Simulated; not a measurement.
# Br6Au2Rb2, a composed functional: a self-consistent calculation at fixed positions

Program: an electronic-structure code (development build), plane waves with its own PAW datasets. The cell matches entry 1510367 of the Crystallography Open Database, at 1.026 times its volume per atom.

## Input

Lengths are in Å, energies in eV and positions fractional. Keys for the starting density, mixing and convergence are left out.

```yaml
crystal:
  lattice:
    - [0.0, 7.304681, 0.0]
    - [3.194454, -3.65234, 5.544306]
    - [5.398102, 3.65234, -5.544306]
  atoms:
    - { symbol: Br, position: [0.2923, 0.2137, 0.6291] }
    - { symbol: Br, position: [0.7077, 0.7863, 0.3709] }
    - { symbol: Au, position: [0.0, 0.0, 0.0] }
    - { symbol: Rb, position: [0.7662, 0.278, 0.7456] }
    - { symbol: Rb, position: [0.2338, 0.722, 0.2544] }
    - { symbol: Au, position: [0.5, 0.5, 0.5] }
    - { symbol: Br, position: [0.2797, 0.2502, 0.1638] }
    - { symbol: Br, position: [0.1933, 0.7498, 0.8362] }
    - { symbol: Br, position: [0.7203, 0.7498, 0.8362] }
    - { symbol: Br, position: [0.8067, 0.2502, 0.1638] }
kpoints:
  mp_grid: { grid: [3, 3, 3], shift: [0.0, 0.0, 0.5] }
magnetization:
  spin_polarized: false
scf:
  occupations: { method: fermi_dirac }
  lower_state_search: "off"
hamiltonian:
  pseudopotentials: { kind: paw }
  xc: { exchange: r2scan, correlation: pbesol }
basis:
  ecutwfc: 500
```

## Result

- Free energy: -49728.4795 eV per cell, -4972.8480 eV per atom (its zero depends on the PAW datasets)
- Energy extrapolated to zero smearing: -49728.4786 eV per cell
- Valence electrons: 98
- k-points at the start of the run: 10
- Spin: not polarised

Electrons near each atom are the smooth valence density's integral over a sphere (radii in Å: Br 1.40, Au 1.40, Rb 1.40). The spheres may overlap, only waves up to 11 Å⁻¹ are summed, and the values aren't ionic charges.

| Atom | Electrons |
|---|---|
| Br 1 | 6.26 |
| Br 2 | 6.26 |
| Au 3 | 17.88 |
| Rb 4 | 7.45 |
| Rb 5 | 7.45 |
| Au 6 | 17.98 |
| Br 7 | 6.13 |
| Br 8 | 6.13 |
| Br 9 | 6.13 |
| Br 10 | 6.13 |

Long-wave Fourier components of the smooth valence density, as its integral over the cell times exp(-iG·r), in electrons:

| h k l | d, Å | Re | Im |
|---|---|---|---|
| 0 0 1 | 7.445 | 3.66 | 0.00 |
| 1 0 0 | 6.100 | 0.15 | 0.00 |
| 1 -1 1 | 6.100 | 0.15 | 0.00 |
| 0 1 -1 | 5.544 | 28.2 | 0.00 |
| 1 0 1 | 5.520 | 29.0 | 0.00 |
| 1 -1 0 | 5.520 | 29.0 | 0.00 |
| 0 1 1 | 4.214 | 30.0 | 0.00 |
| 1 0 -1 | 4.188 | 37.0 | 0.00 |
| 1 -1 2 | 4.188 | 37.0 | 0.00 |
| 0 0 2 | 3.723 | 9.05 | 0.00 |
| 1 1 0 | 3.684 | 28.7 | 0.00 |
| 1 -2 1 | 3.684 | 28.7 | 0.00 |
| 0 1 -2 | 3.657 | 23.3 | 0.00 |
| 1 0 2 | 3.655 | -9.02 | 0.00 |

This state isn't known to be the ground state.
